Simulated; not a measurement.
# BeZnC3, HSE06: a self-consistent calculation at fixed positions

Program: an electronic-structure code (development build), plane waves with its own PAW datasets. The cell is a known structure type with other elements put in, at an estimated volume. It was generated, and needn't be a real material.

## Input

Lengths are in Å, energies in eV and positions fractional. Keys for the starting density, mixing and convergence are left out.

```yaml
crystal:
  lattice:
    - [3.253574, 0.0, 0.0]
    - [0.0, 3.253574, 0.0]
    - [0.0, 0.0, 3.253574]
  atoms:
    - { symbol: Be, position: [0.0, 0.0, 0.0] }
    - { symbol: Zn, position: [0.5, 0.5, 0.5] }
    - { symbol: C, position: [0.5, 0.5, 0.0] }
    - { symbol: C, position: [0.0, 0.5, 0.5] }
    - { symbol: C, position: [0.5, 0.0, 0.5] }
kpoints:
  mp_grid: { grid: [4, 4, 4], shift: [0, 0, 0] }
magnetization:
  spin_polarized: false
scf:
  occupations: { method: cold, width: 0.1167 }
hamiltonian:
  pseudopotentials: { kind: paw }
  xc: hse06
basis:
  ecutwfc: 420
```

## Result

The hybrid ran on the mesh above. Its free energy and density were then corrected to a 6×6×6 mesh, by adding the change that a PBE run showed between the two meshes.

- Free energy: -4138.6771 eV per cell, -827.7354 eV per atom (its zero depends on the PAW datasets)
- Valence electrons: 26
- k-points at the start of the run: 10
- Spin: not polarised

Electrons near each atom are the smooth valence density's integral over a sphere (radii in Å: Be 1.31, Zn 1.40, C 1.06). The spheres may overlap, only waves up to 11 Å⁻¹ are summed, and the values aren't ionic charges.

| Atom | Electrons |
|---|---|
| Be 1 | 1.89 |
| Zn 2 | 16.17 |
| C 3 | 4.23 |
| C 4 | 4.23 |
| C 5 | 4.23 |

Long-wave Fourier components of the smooth valence density, as its integral over the cell times exp(-iG·r), in electrons:

| h k l | d, Å | Re | Im |
|---|---|---|---|
| 0 0 1 | 3.254 | -10.6 | 0.00 |
| 0 1 0 | 3.254 | -10.6 | 0.00 |
| 1 0 0 | 3.254 | -10.6 | 0.00 |
| 0 1 1 | 2.301 | 5.48 | 0.00 |
| 0 1 -1 | 2.301 | 5.48 | 0.00 |
| 1 0 1 | 2.301 | 5.48 | 0.00 |
| 1 0 -1 | 2.301 | 5.48 | 0.00 |
| 1 1 0 | 2.301 | 5.48 | 0.00 |
| 1 -1 0 | 2.301 | 5.48 | 0.00 |
| 1 1 1 | 1.879 | -2.91 | 0.00 |
| 1 1 -1 | 1.879 | -2.91 | 0.00 |
| 1 -1 1 | 1.879 | -2.91 | 0.00 |
| 1 -1 -1 | 1.879 | -2.91 | 0.00 |
| 0 0 2 | 1.627 | 7.08 | 0.00 |

This state isn't known to be the ground state.
